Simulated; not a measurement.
# Cu3SbSe4, r2SCAN with spin-orbit coupling: a self-consistent calculation at fixed positions

Program: an electronic-structure code (development build), plane waves with its own PAW datasets. The cell is strained, with displaced atoms. It was generated, and needn't be a real material.

## Input

Lengths are in Å, energies in eV and positions fractional. Keys for the starting density, mixing and convergence are left out.

```yaml
crystal:
  lattice:
    - [0.056702, 5.657479, 0.018379]
    - [5.66483, 0.056702, -0.023755]
    - [2.884433, 2.83878, -5.629725]
  atoms:
    - { symbol: Cu, position: [0.484838, 0.496321, 0.986142], spin: 1, spin_axis: [0.41602, 0.40943, -0.81197] }
    - { symbol: Sb, position: [0.99492, 0.982668, 0.010545] }
    - { symbol: Se, position: [0.624249, 0.615042, 0.239539] }
    - { symbol: Se, position: [0.400938, 0.900111, 0.713673] }
    - { symbol: Se, position: [0.135075, 0.135154, 0.26615] }
    - { symbol: Se, position: [0.88169, 0.376791, 0.727137] }
    - { symbol: Cu, position: [0.766813, 0.276732, 0.487499], spin: 1, spin_axis: [0.41602, 0.40943, -0.81197] }
    - { symbol: Cu, position: [0.249299, 0.775883, 0.470447], spin: 1, spin_axis: [0.41602, 0.40943, -0.81197] }
kpoints:
  mp_grid: { grid: [4, 4, 3], shift: [0.5, 0.5, 0.5] }
magnetization:
  noncollinear: true
  spin_orbit: true
scf:
  occupations: { method: fermi_dirac }
hamiltonian:
  pseudopotentials: { kind: paw_fr }
  xc: r2scan
basis:
  ecutwfc: 500
```

## Result

- Free energy: -48277.7937 eV per cell, -6034.7242 eV per atom (its zero depends on the PAW datasets)
- Energy extrapolated to zero smearing: -48277.7676 eV per cell
- Valence electrons: 136
- k-points at the start of the run: 48
- Spin: spinor wavefunctions, with every site's spin moment under 0.01 μB

Electrons near each atom are the smooth valence density's integral over a sphere (radii in Å: Cu 1.40, Sb 1.40, Se 1.40). The spheres may overlap, only waves up to 11 Å⁻¹ are summed, and the values aren't ionic charges.

| Atom | Electrons |
|---|---|
| Cu 1 | 18.50 |
| Sb 2 | 13.13 |
| Se 3 | 15.19 |
| Se 4 | 15.11 |
| Se 5 | 15.26 |
| Se 6 | 15.16 |
| Cu 7 | 18.73 |
| Cu 8 | 18.64 |

Long-wave Fourier components of the smooth valence density, as the integral over the cell of the density times exp(-iG·r), in electrons:

| h k l | d, Å | Re | Im |
|---|---|---|---|
| 0 0 1 | 5.627 | -10.5 | -4.24 |
| 0 1 1 | 5.077 | -5.43 | 2.11 |
| 1 0 0 | 5.067 | -4.97 | -0.70 |
| 0 1 0 | 5.042 | -5.28 | -1.86 |
| 1 0 1 | 5.041 | -11.1 | -1.80 |
| 1 1 1 | 4.043 | -5.32 | 7.99 |
| 1 -1 0 | 3.963 | -5.46 | -3.63 |
| 1 1 2 | 3.285 | 51.0 | 50.6 |
| 1 1 0 | 3.281 | 48.9 | -48.7 |
| 1 -1 -1 | 3.256 | 59.5 | 44.3 |
| 1 -1 1 | 3.224 | 55.7 | -36.7 |
| 0 1 2 | 3.140 | -4.87 | -0.11 |
| 1 0 -1 | 3.136 | -4.73 | 2.68 |
| 1 0 2 | 3.117 | 2.21 | -0.66 |

This state isn't known to be the ground state.
